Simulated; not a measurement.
# AlMg2Li2Si2, revPBE: a self-consistent calculation at fixed positions

Program: an electronic-structure code (development build), plane waves with its own PAW datasets. The cell is a known structure type with other elements put in, then strained and with its atoms displaced. It was generated, and needn't be a real material.

## Input

Lengths are in Å, energies in eV and positions fractional. Keys for the starting density, mixing and convergence are left out.

```yaml
crystal:
  lattice:
    - [2.159072, 3.639424, 0.066889]
    - [-2.110641, 3.611463, 0.010563]
    - [-2.01994, 1.279321, 7.989541]
  atoms:
    - { symbol: Al, position: [0.006132, 0.99339, 0.013021] }
    - { symbol: Mg, position: [0.774565, 0.33312, 0.580649] }
    - { symbol: Mg, position: [0.159097, 0.723451, 0.392754] }
    - { symbol: Li, position: [0.427758, 0.149011, 0.295944] }
    - { symbol: Li, position: [0.565553, 0.843412, 0.712516] }
    - { symbol: Si, position: [0.730675, 0.495916, 0.282912] }
    - { symbol: Si, position: [0.242131, 0.523971, 0.734122] }
kpoints:
  mp_grid: { grid: [5, 5, 3], shift: [0.0, 0.5, 0.5] }
magnetization:
  spin_polarized: false
scf:
  occupations: { method: fermi_dirac, width: 0.0273 }
  lower_state_search: "off"
hamiltonian:
  pseudopotentials: { kind: paw }
  xc: revpbe
basis:
  ecutwfc: 420
```

## Result

- Free energy: -6075.5206 eV per cell, -867.9315 eV per atom (its zero depends on the PAW datasets)
- Energy extrapolated to zero smearing: -6075.5179 eV per cell
- Valence electrons: 37
- k-points at the start of the run: 38
- Spin: not polarised

Electrons near each atom are the smooth valence density's integral over a sphere (radii in Å: Al 1.40, Mg 1.40, Li 1.40, Si 1.40). The spheres may overlap, only waves up to 11 Å⁻¹ are summed, and the values aren't ionic charges.

| Atom | Electrons |
|---|---|
| Al 1 | 1.55 |
| Mg 2 | 9.32 |
| Mg 3 | 9.32 |
| Li 4 | 3.17 |
| Li 5 | 3.11 |
| Si 6 | 3.46 |
| Si 7 | 3.27 |

Long-wave Fourier components of the smooth valence density, as its integral over the cell times exp(-iG·r), in electrons:

| h k l | d, Å | Re | Im |
|---|---|---|---|
| 0 0 1 | 8.001 | -15.6 | -1.39 |
| 0 0 2 | 4.001 | -0.66 | 1.47 |
| 1 0 0 | 3.674 | 2.28 | 1.05 |
| 0 1 1 | 3.610 | 9.51 | -1.19 |
| 1 1 0 | 3.573 | 9.38 | 0.18 |
| 0 1 0 | 3.510 | -5.20 | 1.21 |
| 1 0 -1 | 3.502 | 3.64 | 0.13 |
| 1 1 1 | 3.490 | -3.65 | -0.37 |
| 1 0 1 | 3.197 | -8.85 | -3.43 |
| 0 1 2 | 3.107 | -11.9 | -0.34 |
| 1 1 -1 | 3.074 | -12.5 | 0.92 |
| 0 1 -1 | 2.926 | 0.01 | 1.02 |
| 1 1 2 | 2.922 | -1.67 | -0.96 |
| 1 0 -2 | 2.884 | -6.96 | -0.10 |

This state isn't known to be the ground state.
